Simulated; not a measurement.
# GaSrGeH, r2SCAN: a self-consistent calculation at fixed positions

Program: an electronic-structure code (development build), plane waves with its own PAW datasets. The cell is a known structure type with other elements put in, at an estimated volume. It was generated, and needn't be a real material.

## Input

Lengths are in Å, energies in eV and positions fractional. Keys for the starting density, mixing and convergence are left out.

```yaml
crystal:
  lattice:
    - [2.131636, 3.692098, 0.0]
    - [-2.131636, 3.692098, 0.0]
    - [0.0, 0.0, 5.13321]
  atoms:
    - { symbol: Ga, position: [0.6667, 0.6666, 0.5506] }
    - { symbol: Sr, position: [0.0, 0.0, 0.0] }
    - { symbol: Ge, position: [0.3333, 0.3334, 0.4463] }
    - { symbol: H, position: [0.6667, 0.6666, 0.883] }
kpoints:
  mp_grid: { grid: [5, 5, 4], shift: [0.0, 0.0, 0.5] }
magnetization:
  spin_polarized: false
scf:
  occupations: { method: fermi_dirac }
  lower_state_search: "off"
hamiltonian:
  pseudopotentials: { kind: paw }
  xc: r2scan
basis:
  ecutwfc: 500
```

## Result

- Free energy: -11666.5049 eV per cell, -2916.6262 eV per atom (its zero depends on the PAW datasets)
- Energy extrapolated to zero smearing: -11666.5044 eV per cell
- Valence electrons: 38
- k-points at the start of the run: 30
- Spin: not polarised

Electrons near each atom are the smooth valence density's integral over a sphere (radii in Å: Ga 1.40, Sr 1.40, Ge 1.40, H 0.66). The spheres may overlap, only waves up to 11 Å⁻¹ are summed, and the values aren't ionic charges.

| Atom | Electrons |
|---|---|
| Ga 1 | 12.25 |
| Sr 2 | 8.02 |
| Ge 3 | 13.10 |
| H 4 | 0.69 |

Long-wave Fourier components of the smooth valence density, as its integral over the cell times exp(-iG·r), in electrons:

| h k l | d, Å | Re | Im |
|---|---|---|---|
| 0 0 1 | 5.133 | -14.3 | 0.07 |
| 0 1 0 | 3.692 | -5.24 | -0.02 |
| 1 1 0 | 3.692 | -5.22 | 0.02 |
| 1 0 0 | 3.692 | -5.22 | -0.02 |
| 0 1 1 | 2.997 | 7.52 | 0.89 |
| 0 1 -1 | 2.997 | 18.9 | 0.97 |
| 1 0 1 | 2.997 | 7.51 | 0.89 |
| 1 0 -1 | 2.997 | 18.9 | 0.97 |
| 1 1 1 | 2.997 | 18.9 | -0.97 |
| 1 1 -1 | 2.997 | 7.51 | -0.89 |
| 0 0 2 | 2.567 | 17.3 | 1.17 |
| 1 2 0 | 2.132 | 18.1 | 0.00 |
| 1 -1 0 | 2.132 | 18.1 | 0.00 |
| 2 1 0 | 2.132 | 18.1 | 0.00 |

This state isn't known to be the ground state.
